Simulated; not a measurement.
# Na2O4Rh2, PBE: a self-consistent calculation at fixed positions

Program: an electronic-structure code (development build), plane waves with its own PAW datasets. The cell is strained, with displaced atoms. It was generated, and needn't be a real material.

## Input

Lengths are in Å, energies in eV and positions fractional. Keys for the starting density, mixing and convergence are left out.

```yaml
crystal:
  lattice:
    - [4.631132, 2.686572, -0.01456]
    - [-1.52603, 2.655948, 0.045263]
    - [-0.058828, -1.717248, 5.201386]
  atoms:
    - { symbol: Na, position: [0.997522, 0.002521, 0.99726] }
    - { symbol: Na, position: [0.493532, 0.484641, 0.99215] }
    - { symbol: O, position: [0.110647, 0.341818, 0.698865] }
    - { symbol: O, position: [0.619651, 0.835588, 0.692563] }
    - { symbol: O, position: [0.379326, 0.15324, 0.293537] }
    - { symbol: O, position: [0.881466, 0.651579, 0.309733] }
    - { symbol: Rh, position: [0.252941, 0.748373, 0.501676] }
    - { symbol: Rh, position: [0.74556, 0.265241, 0.507358] }
kpoints:
  mp_grid: { grid: [4, 6, 4], shift: [0.5, 0.0, 0.5] }
magnetization:
  spin_polarized: false
scf:
  occupations: { method: fermi_dirac, width: 0.0157 }
  lower_state_search: "off"
hamiltonian:
  pseudopotentials: { kind: paw }
  xc: pbe
basis:
  ecutwfc: 420
```

## Result

- Free energy: -18047.1690 eV per cell, -2255.8961 eV per atom (its zero depends on the PAW datasets)
- Energy extrapolated to zero smearing: -18047.1690 eV per cell
- Valence electrons: 76
- k-points at the start of the run: 48
- Spin: not polarised

Electrons near each atom are the smooth valence density's integral over a sphere (radii in Å: Na 1.40, O 0.95, Rh 1.40). The spheres may overlap, only waves up to 11 Å⁻¹ are summed, and the values aren't ionic charges.

| Atom | Electrons |
|---|---|
| Na 1 | 8.50 |
| Na 2 | 8.49 |
| O 3 | 5.69 |
| O 4 | 5.74 |
| O 5 | 5.68 |
| O 6 | 5.69 |
| Rh 7 | 16.65 |
| Rh 8 | 16.81 |

Long-wave Fourier components of the smooth valence density, as the integral over the cell of the density times exp(-iG·r), in electrons:

| h k l | d, Å | Re | Im |
|---|---|---|---|
| 1 0 0 | 5.272 | -0.39 | -0.03 |
| 0 0 1 | 5.220 | -19.9 | 1.27 |
| 1 0 -1 | 4.081 | 1.08 | -0.74 |
| 1 0 1 | 3.424 | -0.42 | -0.61 |
| 0 1 0 | 2.962 | -1.26 | -0.64 |
| 0 1 -1 | 2.915 | 1.13 | -0.83 |
| 2 0 0 | 2.636 | -4.88 | 0.58 |
| 1 -1 0 | 2.628 | -3.84 | -1.08 |
| 1 1 -1 | 2.615 | -5.00 | 0.66 |
| 0 0 2 | 2.610 | 18.3 | -0.47 |
| 1 1 0 | 2.539 | 15.3 | -0.50 |
| 2 0 -1 | 2.537 | 15.3 | 0.67 |
| 1 0 -2 | 2.520 | -0.84 | -0.07 |
| 1 -1 1 | 2.492 | 14.9 | 0.68 |

This state isn't known to be the ground state.
